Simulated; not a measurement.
# Sn4Zn4Ba2, PBE: a self-consistent calculation at fixed positions

Program: an electronic-structure code (development build), plane waves with its own PAW datasets. The cell is strained, with displaced atoms. It was generated, and needn't be a real material.

## Input

Lengths are in Å, energies in eV and positions fractional. Keys for the starting density, mixing and convergence are left out.

```yaml
crystal:
  lattice:
    - [4.614736, 0.008801, 0.00397]
    - [0.008801, 4.614652, 0.004038]
    - [0.00959, 0.009754, 11.134227]
  atoms:
    - { symbol: Sn, position: [0.014604, 0.504121, 0.840542] }
    - { symbol: Sn, position: [0.510184, 0.964541, 0.128591] }
    - { symbol: Zn, position: [0.975437, 0.522597, 0.606271] }
    - { symbol: Zn, position: [0.507279, 0.98882, 0.365491] }
    - { symbol: Ba, position: [0.019343, 0.519418, 0.254399] }
    - { symbol: Ba, position: [0.52044, 0.010057, 0.721753] }
    - { symbol: Sn, position: [0.012072, 0.015269, 0.497629] }
    - { symbol: Sn, position: [0.559042, 0.55693, 0.49844] }
    - { symbol: Zn, position: [0.037215, 0.00443, 0.016928] }
    - { symbol: Zn, position: [0.532039, 0.508783, 0.985446] }
kpoints:
  mp_grid: { grid: [4, 4, 2], shift: [0.0, 0.0, 0.5] }
magnetization:
  spin_polarized: false
scf:
  occupations: { method: fermi_dirac }
  lower_state_search: "off"
hamiltonian:
  pseudopotentials: { kind: paw }
  xc: pbe
basis:
  ecutwfc: 420
```

## Result

- Free energy: -49274.0399 eV per cell, -4927.4040 eV per atom (its zero depends on the PAW datasets)
- Energy extrapolated to zero smearing: -49273.9958 eV per cell
- Valence electrons: 124
- k-points at the start of the run: 16
- Spin: not polarised

Electrons near each atom are the smooth valence density's integral over a sphere (radii in Å: Sn 1.40, Zn 1.40, Ba 1.40). The spheres may overlap, only waves up to 11 Å⁻¹ are summed, and the values aren't ionic charges.

| Atom | Electrons |
|---|---|
| Sn 1 | 12.34 |
| Sn 2 | 12.46 |
| Zn 3 | 11.71 |
| Zn 4 | 11.44 |
| Ba 5 | 7.42 |
| Ba 6 | 7.45 |
| Sn 7 | 12.47 |
| Sn 8 | 12.56 |
| Zn 9 | 11.17 |
| Zn 10 | 11.16 |

Long-wave Fourier components of the smooth valence density, as its integral over the cell times exp(-iG·r), in electrons:

| h k l | d, Å | Re | Im |
|---|---|---|---|
| 0 0 1 | 11.134 | -5.83 | -0.53 |
| 0 0 2 | 5.567 | 26.3 | -2.62 |
| 1 0 0 | 4.615 | 0.49 | 4.55 |
| 0 1 0 | 4.615 | 0.50 | 8.22 |
| 1 0 1 | 4.266 | -3.74 | 11.8 |
| 0 1 1 | 4.266 | 3.19 | -22.7 |
| 1 0 -1 | 4.261 | -1.55 | -21.7 |
| 0 1 -1 | 4.260 | -0.96 | 18.4 |
| 0 0 3 | 3.711 | -3.56 | -2.33 |
| 0 1 2 | 3.556 | 3.18 | -2.59 |
| 1 0 2 | 3.556 | 1.69 | 1.22 |
| 1 0 -2 | 3.550 | -1.79 | 4.81 |
| 0 1 -2 | 3.550 | -1.16 | 7.30 |
| 1 1 0 | 3.269 | -10.3 | -10.9 |

This state isn't known to be the ground state.
